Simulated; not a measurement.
# YBe2SnTeLi2, r2SCAN: a self-consistent calculation at fixed positions

Program: an electronic-structure code (development build), plane waves with its own PAW datasets. The cell is a stack of two films. It was generated, and needn't be a real material.

## Input

Lengths are in Å, energies in eV and positions fractional. Keys for the starting density, mixing and convergence are left out.

```yaml
crystal:
  lattice:
    - [4.412418, 0.131998, 0.12582]
    - [2.320522, 4.035453, 0.073824]
    - [0.231823, 0.023221, 8.624595]
  atoms:
    - { symbol: "Y", position: [0.834328, 0.428611, 0.165199] }
    - { symbol: Be, position: [0.509334, 0.095029, 0.052905] }
    - { symbol: Be, position: [0.170094, 0.768798, 0.266367] }
    - { symbol: Sn, position: [0.494184, 0.096426, 0.373312] }
    - { symbol: Te, position: [0.42607, 0.194927, 0.728969] }
    - { symbol: Li, position: [0.756262, 0.535178, 0.847251] }
    - { symbol: Li, position: [0.086091, 0.873126, 0.608147] }
kpoints:
  mp_grid: { grid: [5, 5, 2], shift: [0.5, 0.0, 0.0] }
magnetization:
  spin_polarized: false
scf:
  occupations: { method: fermi_dirac }
  lower_state_search: "off"
hamiltonian:
  pseudopotentials: { kind: paw }
  xc: r2scan
basis:
  ecutwfc: 500
```

## Result

- Free energy: -17490.2836 eV per cell, -2498.6119 eV per atom (its zero depends on the PAW datasets)
- Energy extrapolated to zero smearing: -17490.2372 eV per cell
- Valence electrons: 51
- k-points at the start of the run: 26
- Spin: not polarised

Electrons near each atom are the smooth valence density's integral over a sphere (radii in Å: Y 1.40, Be 1.31, Sn 1.40, Te 1.40, Li 1.40). The spheres may overlap, only waves up to 11 Å⁻¹ are summed, and the values aren't ionic charges.

| Atom | Electrons |
|---|---|
| Y 1 | 8.99 |
| Be 2 | 1.58 |
| Be 3 | 1.66 |
| Sn 4 | 12.31 |
| Te 5 | 14.21 |
| Li 6 | 2.65 |
| Li 7 | 2.59 |

Long-wave Fourier components of the smooth valence density, as its integral over the cell times exp(-iG·r), in electrons:

| h k l | d, Å | Re | Im |
|---|---|---|---|
| 0 0 1 | 8.614 | -5.11 | -1.36 |
| 0 0 2 | 4.307 | -16.0 | 0.33 |
| 0 1 0 | 3.964 | 6.37 | -17.1 |
| 1 1 0 | 3.948 | -15.6 | 6.04 |
| 1 0 0 | 3.756 | -15.0 | 0.44 |
| 1 1 1 | 3.660 | -3.66 | -10.3 |
| 0 1 1 | 3.605 | -6.92 | 4.43 |
| 0 1 -1 | 3.597 | -13.6 | 0.47 |
| 1 1 -1 | 3.522 | 11.2 | -7.13 |
| 1 0 1 | 3.502 | 14.6 | 0.96 |
| 1 0 -1 | 3.387 | -0.12 | 9.60 |
| 1 1 2 | 2.987 | 1.71 | -9.54 |
| 0 1 2 | 2.921 | 1.15 | 15.7 |
| 0 1 -2 | 2.913 | -0.80 | 2.44 |

This state isn't known to be the ground state.
